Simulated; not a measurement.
# Ta2F7SrLi2, a composed functional: a self-consistent calculation at fixed positions

Program: an electronic-structure code (development build), plane waves with its own PAW datasets. The cell is a known structure type with other elements put in, at an estimated volume, with no exact symmetry. It was generated, and needn't be a real material.

## Input

Lengths are in Å, energies in eV and positions fractional. Keys for the starting density, mixing and convergence are left out.

```yaml
crystal:
  lattice:
    - [0.02460622, 4.05405736, -0.1677286]
    - [4.26947552, 0.02460622, 0.08393269]
    - [1.95367104, 2.4257538, -10.02429534]
  atoms:
    - { symbol: Ta, position: [0.359209, 0.414767, 0.237755] }
    - { symbol: Ta, position: [0.643338, 0.649095, 0.76333] }
    - { symbol: F, position: [0.319269, 0.250706, 0.443919] }
    - { symbol: F, position: [0.690156, 0.688993, 0.565821] }
    - { symbol: F, position: [0.552178, 0.112474, 0.811022] }
    - { symbol: F, position: [0.109387, 0.514381, 0.814651] }
    - { symbol: F, position: [0.447902, 0.942688, 0.188744] }
    - { symbol: F, position: [0.915487, 0.398022, 0.203318] }
    - { symbol: Sr, position: [0.024018, 0.965068, 0.006766] }
    - { symbol: F, position: [0.543731, 0.511152, 0.988195] }
    - { symbol: Li, position: [0.75124, 0.201418, 0.487073] }
    - { symbol: Li, position: [0.234414, 0.697253, 0.502125] }
kpoints:
  mp_grid: { grid: [5, 4, 2], shift: [0.0, 0.5, 0.5] }
magnetization:
  spin_polarized: false
scf:
  occupations: { method: fermi_dirac }
  lower_state_search: "off"
hamiltonian:
  pseudopotentials: { kind: paw }
  xc:
    exchange: { pbe: { weight: 1.0, kappa: 0.515, mu: 0.2528 } }
    correlation: pbesol
basis:
  ecutwfc: 420
```

## Result

- Free energy: -29601.6302 eV per cell, -2466.8025 eV per atom (its zero depends on the PAW datasets)
- Energy extrapolated to zero smearing: -29601.4426 eV per cell
- Valence electrons: 91
- k-points at the start of the run: 20
- Spin: not polarised

Electrons near each atom are the smooth valence density's integral over a sphere (radii in Å: Ta 1.40, F 0.96, Sr 1.40, Li 1.40). The spheres may overlap, only waves up to 11 Å⁻¹ are summed, and the values aren't ionic charges.

| Atom | Electrons |
|---|---|
| Ta 1 | 11.37 |
| Ta 2 | 11.26 |
| F 3 | 6.72 |
| F 4 | 6.74 |
| F 5 | 6.73 |
| F 6 | 6.73 |
| F 7 | 6.72 |
| F 8 | 6.78 |
| Sr 9 | 7.99 |
| F 10 | 6.69 |
| Li 11 | 2.86 |
| Li 12 | 2.79 |

Long-wave Fourier components of the smooth valence density, as its integral over the cell times exp(-iG·r), in electrons:

| h k l | d, Å | Re | Im |
|---|---|---|---|
| 0 0 1 | 9.952 | 9.27 | 0.07 |
| 0 0 2 | 4.976 | -11.1 | 1.39 |
| 0 1 0 | 4.206 | -15.8 | -0.91 |
| 0 1 1 | 4.138 | -13.1 | -0.09 |
| 1 0 1 | 4.027 | -12.1 | -0.99 |
| 1 0 0 | 3.903 | -16.4 | 0.05 |
| 0 1 -1 | 3.655 | 14.0 | 2.10 |
| 1 0 2 | 3.583 | 13.6 | -0.39 |
| 0 1 2 | 3.526 | 17.9 | 0.53 |
| 1 0 -1 | 3.336 | 14.3 | 1.39 |
| 0 0 3 | 3.317 | -21.2 | 2.24 |
| 0 1 -2 | 2.970 | -0.19 | 3.92 |
| 1 0 3 | 2.958 | 4.43 | 2.35 |
| 1 1 1 | 2.956 | 9.05 | -3.81 |

This state isn't known to be the ground state.
